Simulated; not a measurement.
# LiAuF6, PBE: a self-consistent calculation at fixed positions

Program: an electronic-structure code (development build), plane waves with its own PAW datasets. The cell is a known structure type with other elements put in, then strained and with its atoms displaced. It was generated, and needn't be a real material.

## Input

Lengths are in Å, energies in eV and positions fractional. Keys for the starting density, mixing and convergence are left out.

```yaml
crystal:
  lattice:
    - [5.120213, 0.163839, -0.023695]
    - [-2.418217, 4.297441, -0.043722]
    - [-0.11592, -2.977325, 4.517703]
  atoms:
    - { symbol: Li, position: [0.508665, 0.009264, 0.507824] }
    - { symbol: Au, position: [0.008855, 0.018172, 0.991704] }
    - { symbol: F, position: [0.401941, 0.244589, 0.255225] }
    - { symbol: F, position: [0.02672, 0.415634, 0.247158] }
    - { symbol: F, position: [0.815347, 0.848651, 0.256445] }
    - { symbol: F, position: [0.595084, 0.777085, 0.757507] }
    - { symbol: F, position: [0.957309, 0.573659, 0.756885] }
    - { symbol: F, position: [0.187592, 0.178391, 0.772815] }
kpoints:
  mp_grid: { grid: [4, 5, 4], shift: [0.5, 0.0, 0.5] }
magnetization:
  spin_polarized: false
scf:
  occupations: { method: fermi_dirac }
  lower_state_search: "off"
hamiltonian:
  pseudopotentials: { kind: paw }
  xc: pbe
basis:
  ecutwfc: 420
```

## Result

- Free energy: -18197.2566 eV per cell, -2274.6571 eV per atom (its zero depends on the PAW datasets)
- Energy extrapolated to zero smearing: -18197.2566 eV per cell
- Valence electrons: 64
- k-points at the start of the run: 40
- Spin: not polarised

Electrons near each atom are the smooth valence density's integral over a sphere (radii in Å: Li 1.40, Au 1.40, F 0.96). The spheres may overlap, only waves up to 11 Å⁻¹ are summed, and the values aren't ionic charges.

| Atom | Electrons |
|---|---|
| Li 1 | 2.39 |
| Au 2 | 19.60 |
| F 3 | 6.71 |
| F 4 | 6.85 |
| F 5 | 6.62 |
| F 6 | 6.71 |
| F 7 | 6.78 |
| F 8 | 6.77 |

Long-wave Fourier components of the smooth valence density, as its integral over the cell times exp(-iG·r), in electrons:

| h k l | d, Å | Re | Im |
|---|---|---|---|
| 0 0 1 | 4.479 | 13.5 | 0.74 |
| 1 0 0 | 4.277 | 18.9 | -0.14 |
| 0 1 -1 | 4.188 | 19.4 | -2.41 |
| 1 -1 0 | 4.084 | 20.6 | 2.03 |
| 1 0 -1 | 3.799 | 14.1 | -1.81 |
| 1 -1 1 | 3.628 | 14.2 | 0.88 |
| 0 1 0 | 3.623 | 11.6 | -2.49 |
| 0 1 -2 | 2.697 | 14.0 | -2.26 |
| 1 0 1 | 2.675 | 13.6 | -1.06 |
| 1 -1 -1 | 2.639 | 12.9 | 0.84 |
| 1 1 -1 | 2.605 | -2.15 | -1.89 |
| 2 -1 0 | 2.556 | -0.67 | -1.06 |
| 1 -2 1 | 2.465 | -1.55 | 2.30 |
| 1 0 -2 | 2.334 | 1.35 | -2.25 |

This state isn't known to be the ground state.
